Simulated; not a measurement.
# I6Cs2Os, revPBE: a self-consistent calculation at fixed positions

Program: an electronic-structure code (development build), plane waves with its own PAW datasets. The cell is a known structure type with other elements put in, at an estimated volume. It was generated, and needn't be a real material.

## Input

Lengths are in Å, energies in eV and positions fractional. Keys for the starting density, mixing and convergence are left out.

```yaml
crystal:
  lattice:
    - [0.0, 5.703885, 5.703885]
    - [5.703885, 0.0, 5.703885]
    - [5.703885, 5.703885, 0.0]
  atoms:
    - { symbol: I, position: [0.7647, 0.2353, 0.2353] }
    - { symbol: I, position: [0.2353, 0.7647, 0.2353] }
    - { symbol: I, position: [0.2353, 0.7647, 0.7647] }
    - { symbol: I, position: [0.7647, 0.2353, 0.7647] }
    - { symbol: I, position: [0.2353, 0.2353, 0.7647] }
    - { symbol: I, position: [0.7647, 0.7647, 0.2353] }
    - { symbol: Cs, position: [0.25, 0.25, 0.25] }
    - { symbol: Cs, position: [0.75, 0.75, 0.75] }
    - { symbol: Os, position: [0.0, 0.0, 0.0] }
kpoints:
  mp_grid: { grid: [3, 3, 3], shift: [0.0, 0.0, 0.0] }
magnetization:
  spin_polarized: false
scf:
  occupations: { method: fermi_dirac, width: 0.1447 }
  lower_state_search: "off"
hamiltonian:
  pseudopotentials: { kind: paw }
  xc: revpbe
basis:
  ecutwfc: 420
```

## Result

- Free energy: -67871.3533 eV per cell, -7541.2615 eV per atom (its zero depends on the PAW datasets)
- Energy extrapolated to zero smearing: -67871.0889 eV per cell
- Valence electrons: 136
- k-points at the start of the run: 4
- Spin: not polarised

Electrons near each atom are the smooth valence density's integral over a sphere (radii in Å: I 1.40, Cs 1.40, Os 1.40). The spheres may overlap, only waves up to 11 Å⁻¹ are summed, and the values aren't ionic charges.

| Atom | Electrons |
|---|---|
| I 1 | 15.13 |
| I 2 | 15.13 |
| I 3 | 15.13 |
| I 4 | 15.13 |
| I 5 | 15.13 |
| I 6 | 15.13 |
| Cs 7 | 6.70 |
| Cs 8 | 6.70 |
| Os 9 | 14.70 |

Long-wave Fourier components of the smooth valence density, as its integral over the cell times exp(-iG·r), in electrons:

| h k l | d, Å | Re | Im |
|---|---|---|---|
| 0 0 1 | 6.586 | 22.4 | 0.00 |
| 0 1 0 | 6.586 | 22.4 | 0.00 |
| 1 0 0 | 6.586 | 22.4 | 0.00 |
| 1 1 1 | 6.586 | 22.4 | 0.00 |
| 0 1 1 | 5.704 | 30.1 | 0.00 |
| 1 0 1 | 5.704 | 30.1 | 0.00 |
| 1 1 0 | 5.704 | 30.1 | 0.00 |
| 0 1 -1 | 4.033 | -3.44 | 0.00 |
| 1 0 -1 | 4.033 | -3.44 | 0.00 |
| 1 1 2 | 4.033 | -3.44 | 0.00 |
| 1 2 1 | 4.033 | -3.44 | 0.00 |
| 1 -1 0 | 4.033 | -3.44 | 0.00 |
| 2 1 1 | 4.033 | -3.44 | 0.00 |
| 0 1 2 | 3.440 | 8.23 | 0.00 |

This state isn't known to be the ground state.
